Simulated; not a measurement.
# DyS2Rb, PBE: a self-consistent calculation at fixed positions

Program: an electronic-structure code (development build), plane waves with its own PAW datasets. The cell is a known structure type with other elements put in, then strained and with its atoms displaced. It was generated, and needn't be a real material.

## Input

Lengths are in Å, energies in eV and positions fractional. Keys for the starting density, mixing and convergence are left out.

```yaml
crystal:
  lattice:
    - [4.316651, 0.091165, -0.039526]
    - [-2.079374, 3.527303, 0.038799]
    - [-2.202333, 1.184486, 7.554707]
  atoms:
    - { symbol: Dy, position: [0.536361, 0.438584, 0.517904] }
    - { symbol: S, position: [0.285719, 0.84554, 0.680315] }
    - { symbol: S, position: [0.787451, 0.174319, 0.304392] }
    - { symbol: Rb, position: [0.010031, 0.037124, 0.020305] }
kpoints:
  mp_grid: { grid: [5, 5, 3], shift: [0.0, 0.5, 0.0] }
magnetization:
  spin_polarized: false
scf:
  occupations: { method: fermi_dirac }
  lower_state_search: "off"
hamiltonian:
  pseudopotentials: { kind: paw }
  xc: pbe
basis:
  ecutwfc: 420
```

## Result

- Free energy: -15679.0451 eV per cell, -3919.7613 eV per atom (its zero depends on the PAW datasets)
- Energy extrapolated to zero smearing: -15678.6612 eV per cell
- Valence electrons: 41
- k-points at the start of the run: 38
- Spin: not polarised

Electrons near each atom are the smooth valence density's integral over a sphere (radii in Å: Dy 1.40, S 1.32, Rb 1.40). The spheres may overlap, only waves up to 11 Å⁻¹ are summed, and the values aren't ionic charges.

| Atom | Electrons |
|---|---|
| Dy 1 | 17.96 |
| S 2 | 5.47 |
| S 3 | 5.29 |
| Rb 4 | 7.48 |

Long-wave Fourier components of the smooth valence density, as the integral over the cell of the density times exp(-iG·r), in electrons:

| h k l | d, Å | Re | Im |
|---|---|---|---|
| 0 0 1 | 7.527 | -14.6 | 0.82 |
| 0 0 2 | 3.764 | 14.0 | -5.08 |
| 1 0 0 | 3.707 | -8.72 | 2.91 |
| 1 -1 -1 | 3.589 | -8.53 | 8.53 |
| 1 0 -1 | 3.583 | 12.9 | 0.49 |
| 0 1 0 | 3.520 | -4.44 | -6.66 |
| 1 -1 0 | 3.428 | 10.5 | -6.20 |
| 0 1 1 | 3.415 | 11.3 | 2.14 |
| 1 0 1 | 3.117 | 21.8 | -6.14 |
| 1 -1 -2 | 3.079 | 21.2 | -4.56 |
| 0 1 -1 | 3.002 | 18.4 | 5.17 |
| 1 0 -2 | 2.907 | -5.08 | -0.36 |
| 0 1 2 | 2.816 | -7.45 | -3.73 |
| 1 -1 1 | 2.797 | -1.45 | 7.76 |

This state isn't known to be the ground state. Spin polarisation was switched off, and a magnetic state may lie much lower.
